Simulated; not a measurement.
# Si2Ru2Dy, PBE: a self-consistent calculation at fixed positions

Program: an electronic-structure code (development build), plane waves with its own PAW datasets. The cell is a known structure type with other elements put in, then strained and with its atoms displaced. It was generated, and needn't be a real material.

## Input

Lengths are in Å, energies in eV and positions fractional. Keys for the starting density, mixing and convergence are left out.

```yaml
crystal:
  lattice:
    - [-0.006129, 4.002199, 0.042322]
    - [3.900963, -0.006129, 0.034718]
    - [1.903861, 1.944939, -5.050657]
  atoms:
    - { symbol: Si, position: [0.392272, 0.366144, 0.239348] }
    - { symbol: Si, position: [0.614154, 0.618156, 0.760227] }
    - { symbol: Ru, position: [0.760207, 0.25446, 0.491949] }
    - { symbol: Ru, position: [0.255594, 0.75676, 0.503272] }
    - { symbol: Dy, position: [0.029506, 0.010663, 0.98594] }
kpoints:
  mp_grid: { grid: [5, 5, 4], shift: [0.0, 0.5, 0.0] }
magnetization:
  spin_polarized: false
scf:
  occupations: { method: fermi_dirac }
  lower_state_search: "off"
hamiltonian:
  pseudopotentials: { kind: paw }
  xc: pbe
basis:
  ecutwfc: 420
```

## Result

- Free energy: -23634.5182 eV per cell, -4726.9036 eV per atom (its zero depends on the PAW datasets)
- Energy extrapolated to zero smearing: -23634.1039 eV per cell
- Valence electrons: 60
- k-points at the start of the run: 51
- Spin: not polarised

Electrons near each atom are the smooth valence density's integral over a sphere (radii in Å: Si 1.40, Ru 1.40, Dy 1.40). The spheres may overlap, only waves up to 11 Å⁻¹ are summed, and the values aren't ionic charges.

| Atom | Electrons |
|---|---|
| Si 1 | 4.07 |
| Si 2 | 4.06 |
| Ru 3 | 15.52 |
| Ru 4 | 15.53 |
| Dy 5 | 17.95 |

Long-wave Fourier components of the smooth valence density, as its integral over the cell times exp(-iG·r), in electrons:

| h k l | d, Å | Re | Im |
|---|---|---|---|
| 0 0 1 | 5.088 | -9.77 | 1.07 |
| 1 0 0 | 3.751 | 11.9 | -2.66 |
| 1 0 1 | 3.697 | 12.5 | -1.39 |
| 0 1 0 | 3.664 | 12.1 | -1.09 |
| 0 1 1 | 3.621 | 10.8 | 0.19 |
| 1 -1 0 | 2.798 | -4.40 | -1.30 |
| 1 1 1 | 2.788 | -4.41 | -0.62 |
| 1 0 -1 | 2.615 | 11.0 | -3.04 |
| 0 1 -1 | 2.582 | 12.5 | -1.71 |
| 1 0 2 | 2.561 | 11.1 | -0.10 |
| 0 0 2 | 2.544 | 25.8 | 2.43 |
| 0 1 2 | 2.538 | 13.0 | 1.24 |
| 1 1 0 | 2.474 | 26.2 | -4.03 |
| 1 -1 -1 | 2.454 | 26.1 | -2.65 |

This state isn't known to be the ground state.
